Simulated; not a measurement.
# Pr2Cl2O4H4, PBE: a self-consistent calculation at fixed positions

Program: an electronic-structure code (development build), plane waves with its own PAW datasets. The cell is a known structure type with other elements put in, then strained and with its atoms displaced. It was generated, and needn't be a real material.

## Input

Lengths are in Å, energies in eV and positions fractional. Keys for the starting density, mixing and convergence are left out.

```yaml
crystal:
  lattice:
    - [6.150512, -0.00335, -0.006545]
    - [-0.002056, 3.777081, 0.005745]
    - [-2.531054, 0.010853, 6.205435]
  atoms:
    - { symbol: Pr, position: [0.286488, 0.234747, 0.125467] }
    - { symbol: Pr, position: [0.685842, 0.739439, 0.866741] }
    - { symbol: Cl, position: [0.251008, 0.711767, 0.43966] }
    - { symbol: Cl, position: [0.774016, 0.244231, 0.561672] }
    - { symbol: O, position: [0.105456, 0.765972, 0.905472] }
    - { symbol: O, position: [0.925672, 0.244425, 0.093518] }
    - { symbol: O, position: [0.571791, 0.74991, 0.156193] }
    - { symbol: O, position: [0.432142, 0.261334, 0.842532] }
    - { symbol: H, position: [0.073344, 0.730931, 0.776482] }
    - { symbol: H, position: [0.933141, 0.273479, 0.225313] }
    - { symbol: H, position: [0.678714, 0.750538, 0.312528] }
    - { symbol: H, position: [0.306239, 0.253248, 0.688273] }
kpoints:
  mp_grid: { grid: [3, 5, 3], shift: [0.5, 0.5, 0.5] }
magnetization:
  spin_polarized: false
scf:
  occupations: { method: fermi_dirac }
  lower_state_search: "off"
hamiltonian:
  pseudopotentials: { kind: paw }
  xc: pbe
basis:
  ecutwfc: 420
```

## Result

- Free energy: -18372.5883 eV per cell, -1531.0490 eV per atom (its zero depends on the PAW datasets)
- Energy extrapolated to zero smearing: -18372.1020 eV per cell
- Valence electrons: 68
- k-points at the start of the run: 23
- Spin: not polarised

Electrons near each atom are the smooth valence density's integral over a sphere (radii in Å: Pr 1.40, Cl 1.28, O 0.95, H 0.66). The spheres may overlap, only waves up to 11 Å⁻¹ are summed, and the values aren't ionic charges.

| Atom | Electrons |
|---|---|
| Pr 1 | 10.54 |
| Pr 2 | 10.44 |
| Cl 3 | 6.28 |
| Cl 4 | 6.25 |
| O 5 | 6.04 |
| O 6 | 6.02 |
| O 7 | 5.85 |
| O 8 | 5.84 |
| H 9 | 1.53 |
| H 10 | 1.34 |
| H 11 | 0.96 |
| H 12 | 0.90 |

Long-wave Fourier components of the smooth valence density, as its integral over the cell times exp(-iG·r), in electrons:

| h k l | d, Å | Re | Im |
|---|---|---|---|
| 0 0 1 | 6.203 | 18.4 | 0.45 |
| 1 0 0 | 5.692 | -5.20 | -1.46 |
| 1 0 -1 | 5.315 | 5.99 | -0.10 |
| 0 1 0 | 3.777 | -0.56 | -0.08 |
| 1 0 1 | 3.574 | -6.03 | -1.98 |
| 1 0 -2 | 3.298 | 5.02 | 1.03 |
| 0 1 1 | 3.230 | -2.36 | -0.51 |
| 0 1 -1 | 3.222 | 4.75 | 0.34 |
| 1 1 0 | 3.147 | -2.65 | -2.02 |
| 1 -1 0 | 3.147 | 4.19 | 2.13 |
| 0 0 2 | 3.101 | 2.85 | -0.06 |
| 1 -1 -1 | 3.082 | 2.49 | -1.18 |
| 1 1 -1 | 3.075 | -1.76 | -3.34 |
| 2 0 -1 | 3.064 | 3.75 | -2.67 |

This state isn't known to be the ground state.
